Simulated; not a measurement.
# Ta2O5, PBE: a self-consistent calculation at fixed positions

Program: an electronic-structure code (development build), plane waves with its own PAW datasets. The cell is strained, with displaced atoms. It was generated, and needn't be a real material.

## Input

Lengths are in Å, energies in eV and positions fractional. Keys for the starting density, mixing and convergence are left out.

```yaml
crystal:
  lattice:
    - [2.69365183, 2.41666304, 0.01883224]
    - [2.69664953, -2.41999636, -0.00016356]
    - [1.86611962, -0.02364451, -5.67261084]
  atoms:
    - { symbol: Ta, position: [0.20482679, 0.21115562, 0.73160313] }
    - { symbol: Ta, position: [0.80078873, 0.78123204, 0.2695345] }
    - { symbol: O, position: [0.36971779, 0.01791243, 0.06977473] }
    - { symbol: O, position: [0.98730282, 0.64124131, 0.93996824] }
    - { symbol: O, position: [0.77878, 0.40247225, 0.68111978] }
    - { symbol: O, position: [0.60469324, 0.23088471, 0.32034045] }
    - { symbol: O, position: [0.20432262, 0.80609795, 0.49885091] }
kpoints:
  mp_grid: { grid: [5, 5, 3], shift: [0.0, 0.5, 0.5] }
magnetization:
  spin_polarized: false
scf:
  occupations: { method: fermi_dirac }
  lower_state_search: "off"
hamiltonian:
  pseudopotentials: { kind: paw }
  xc: pbe
basis:
  ecutwfc: 420
```

## Result

- Free energy: -22702.7809 eV per cell, -3243.2544 eV per atom (its zero depends on the PAW datasets)
- Energy extrapolated to zero smearing: -22702.7766 eV per cell
- Valence electrons: 56
- k-points at the start of the run: 38
- Spin: not polarised

Electrons near each atom are the smooth valence density's integral over a sphere (radii in Å: Ta 1.40, O 0.95). The spheres may overlap, only waves up to 11 Å⁻¹ are summed, and the values aren't ionic charges.

| Atom | Electrons |
|---|---|
| Ta 1 | 11.82 |
| Ta 2 | 11.61 |
| O 3 | 5.68 |
| O 4 | 5.70 |
| O 5 | 5.97 |
| O 6 | 5.88 |
| O 7 | 5.73 |

Long-wave Fourier components of the smooth valence density, as its integral over the cell times exp(-iG·r), in electrons:

| h k l | d, Å | Re | Im |
|---|---|---|---|
| 0 0 1 | 5.679 | -2.36 | -0.34 |
| 1 0 0 | 3.520 | 4.38 | -0.19 |
| 0 1 0 | 3.516 | 3.33 | 0.27 |
| 0 1 1 | 3.332 | 11.2 | -5.25 |
| 1 0 1 | 3.314 | 11.0 | 5.61 |
| 0 0 2 | 2.840 | -6.92 | -0.17 |
| 1 0 -1 | 2.748 | -7.33 | -7.74 |
| 0 1 -1 | 2.735 | -7.44 | 7.63 |
| 1 1 1 | 2.666 | -0.33 | 0.58 |
| 1 1 0 | 2.563 | -7.13 | -0.24 |
| 0 1 2 | 2.490 | -1.98 | 7.81 |
| 1 0 2 | 2.474 | -2.87 | -7.58 |
| 1 -1 0 | 2.418 | -3.19 | -14.2 |
| 1 1 2 | 2.287 | -4.09 | 1.08 |

This state isn't known to be the ground state.
